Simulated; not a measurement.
# O2Er2F2, a composed functional: a self-consistent calculation at fixed positions

Program: an electronic-structure code (development build), plane waves with its own PAW datasets. The cell is a slab in vacuum. It was generated, and needn't be a real material.

## Input

Lengths are in Å, energies in eV and positions fractional. Keys for the starting density, mixing and convergence are left out.

```yaml
crystal:
  lattice:
    - [3.73208, 0.0, 0.0]
    - [2.001743, -9.970536, 0.0]
    - [0.0, 0.0, 18.44736316]
  atoms:
    - { symbol: O, position: [0.800599, 0.730133, 0.48164746] }
    - { symbol: O, position: [0.475559, 0.547537, 0.53922954] }
    - { symbol: Er, position: [0.499371, 0.348086, 0.46270222] }
    - { symbol: Er, position: [0.762368, 0.919303, 0.53273695] }
    - { symbol: F, position: [0.219923, 0.902364, 0.46077046] }
    - { symbol: F, position: [0.976191, 0.38005, 0.52588487] }
kpoints:
  mp_grid: { grid: [5, 2, 1], shift: [0.0, 0.5, 0.0] }
magnetization:
  spin_polarized: false
scf:
  occupations: { method: methfessel_paxton, width: 0.0848 }
  lower_state_search: "off"
hamiltonian:
  pseudopotentials: { kind: paw }
  xc: { exchange: { slater: 0.77, pbe: 0.23 }, correlation: pbesol }
efield:
  axis: 3
  dipole_correction: true
basis:
  ecutwfc: 420
```

## Result

- Free energy: -26414.2616 eV per cell, -4402.3769 eV per atom (its zero depends on the PAW datasets)
- Energy extrapolated to zero smearing: -26414.2537 eV per cell
- Valence electrons: 70
- k-points at the start of the run: 5
- Spin: not polarised

Electrons near each atom are the smooth valence density's integral over a sphere (radii in Å: O 0.95, Er 1.40, F 0.96). The spheres may overlap, only waves up to 11 Å⁻¹ are summed, and the values aren't ionic charges.

| Atom | Electrons |
|---|---|
| O 1 | 5.29 |
| O 2 | 5.19 |
| Er 3 | 20.01 |
| Er 4 | 20.13 |
| F 5 | 6.62 |
| F 6 | 6.64 |

Long-wave Fourier components of the smooth valence density, as its integral over the cell times exp(-iG·r), in electrons:

| h k l | d, Å | Re | Im |
|---|---|---|---|
| 0 0 1 | 18.447 | -67.7 | -0.39 |
| 0 1 0 | 9.970 | 0.19 | 0.25 |
| 0 0 2 | 9.224 | 61.1 | 0.68 |
| 0 1 1 | 8.771 | -3.93 | 2.29 |
| 0 1 -1 | 8.771 | 3.54 | -3.01 |
| 0 1 2 | 6.771 | 7.23 | -4.39 |
| 0 1 -2 | 6.771 | -6.78 | 5.68 |
| 0 0 3 | 6.149 | -51.2 | -0.80 |
| 0 1 3 | 5.234 | -9.71 | 5.93 |
| 0 1 -3 | 5.234 | 9.20 | -7.97 |
| 0 2 0 | 4.985 | 5.32 | 40.7 |
| 0 2 1 | 4.813 | -3.18 | -34.8 |
| 0 2 -1 | 4.813 | -6.96 | -44.0 |
| 0 0 4 | 4.612 | 39.3 | 0.73 |

This state isn't known to be the ground state.
